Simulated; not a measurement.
# Cs2Zr2Cu2Se6, a composed functional: a self-consistent calculation at fixed positions

Program: an electronic-structure code (development build), plane waves with its own PAW datasets. The cell is strained, with displaced atoms. It was generated, and needn't be a real material.

## Input

Lengths are in Å, energies in eV and positions fractional. Keys for the starting density, mixing and convergence are left out.

```yaml
crystal:
  lattice:
    - [3.955762, 0.06393, 0.008344]
    - [1.848145, -7.6265, -0.141829]
    - [-0.021838, -0.188296, -10.495982]
  atoms:
    - { symbol: Cs, position: [0.737239, 0.512206, 0.739908] }
    - { symbol: Cs, position: [0.225633, 0.497366, 0.239966] }
    - { symbol: Zr, position: [0.997533, 0.005054, 0.011709] }
    - { symbol: Zr, position: [0.977947, 0.000223, 0.517571] }
    - { symbol: Cu, position: [0.518202, 0.072607, 0.763895] }
    - { symbol: Cu, position: [0.503498, 0.938258, 0.244288] }
    - { symbol: Se, position: [0.325422, 0.203902, 0.94663] }
    - { symbol: Se, position: [0.684907, 0.739225, 0.470046] }
    - { symbol: Se, position: [0.577462, 0.752069, 0.070042] }
    - { symbol: Se, position: [0.403834, 0.251456, 0.534312] }
    - { symbol: Se, position: [0.962753, 0.903662, 0.736939] }
    - { symbol: Se, position: [0.899311, 0.139465, 0.237258] }
kpoints:
  mp_grid: { grid: [5, 3, 2], shift: [0.0, 0.5, 0.0] }
magnetization:
  spin_polarized: false
scf:
  occupations: { method: fermi_dirac }
  lower_state_search: "off"
hamiltonian:
  pseudopotentials: { kind: paw }
  xc: { exchange: r2scan, correlation: pbesol }
basis:
  ecutwfc: 500
```

## Result

- Free energy: -65985.9673 eV per cell, -5498.8306 eV per atom (its zero depends on the PAW datasets)
- Energy extrapolated to zero smearing: -65985.9668 eV per cell
- Valence electrons: 176
- k-points at the start of the run: 16
- Spin: not polarised

Electrons near each atom are the smooth valence density's integral over a sphere (radii in Å: Cs 1.40, Zr 1.40, Cu 1.40, Se 1.40). The spheres may overlap, only waves up to 11 Å⁻¹ are summed, and the values aren't ionic charges.

| Atom | Electrons |
|---|---|
| Cs 1 | 6.73 |
| Cs 2 | 6.73 |
| Zr 3 | 10.00 |
| Zr 4 | 9.88 |
| Cu 5 | 19.09 |
| Cu 6 | 18.49 |
| Se 7 | 15.43 |
| Se 8 | 15.08 |
| Se 9 | 15.19 |
| Se 10 | 15.12 |
| Se 11 | 15.71 |
| Se 12 | 15.20 |

Long-wave Fourier components of the smooth valence density, as its integral over the cell times exp(-iG·r), in electrons:

| h k l | d, Å | Re | Im |
|---|---|---|---|
| 0 0 1 | 10.490 | 0.54 | -0.81 |
| 0 1 0 | 7.652 | 64.4 | -3.38 |
| 0 1 1 | 6.293 | 18.1 | 1.58 |
| 0 1 -1 | 6.076 | -4.05 | -6.29 |
| 0 0 2 | 5.245 | -10.3 | -10.5 |
| 0 1 2 | 4.403 | -11.7 | 0.29 |
| 0 1 -2 | 4.254 | -29.9 | 3.21 |
| 1 0 0 | 3.859 | -26.7 | 12.8 |
| 0 2 0 | 3.826 | -1.31 | -11.0 |
| 1 1 0 | 3.798 | -30.4 | 5.93 |
| 0 2 1 | 3.638 | 6.57 | -1.10 |
| 1 0 -1 | 3.637 | -6.59 | -13.3 |
| 1 0 1 | 3.607 | 1.86 | -7.24 |
| 1 1 1 | 3.578 | -27.1 | -15.1 |

This state isn't known to be the ground state.
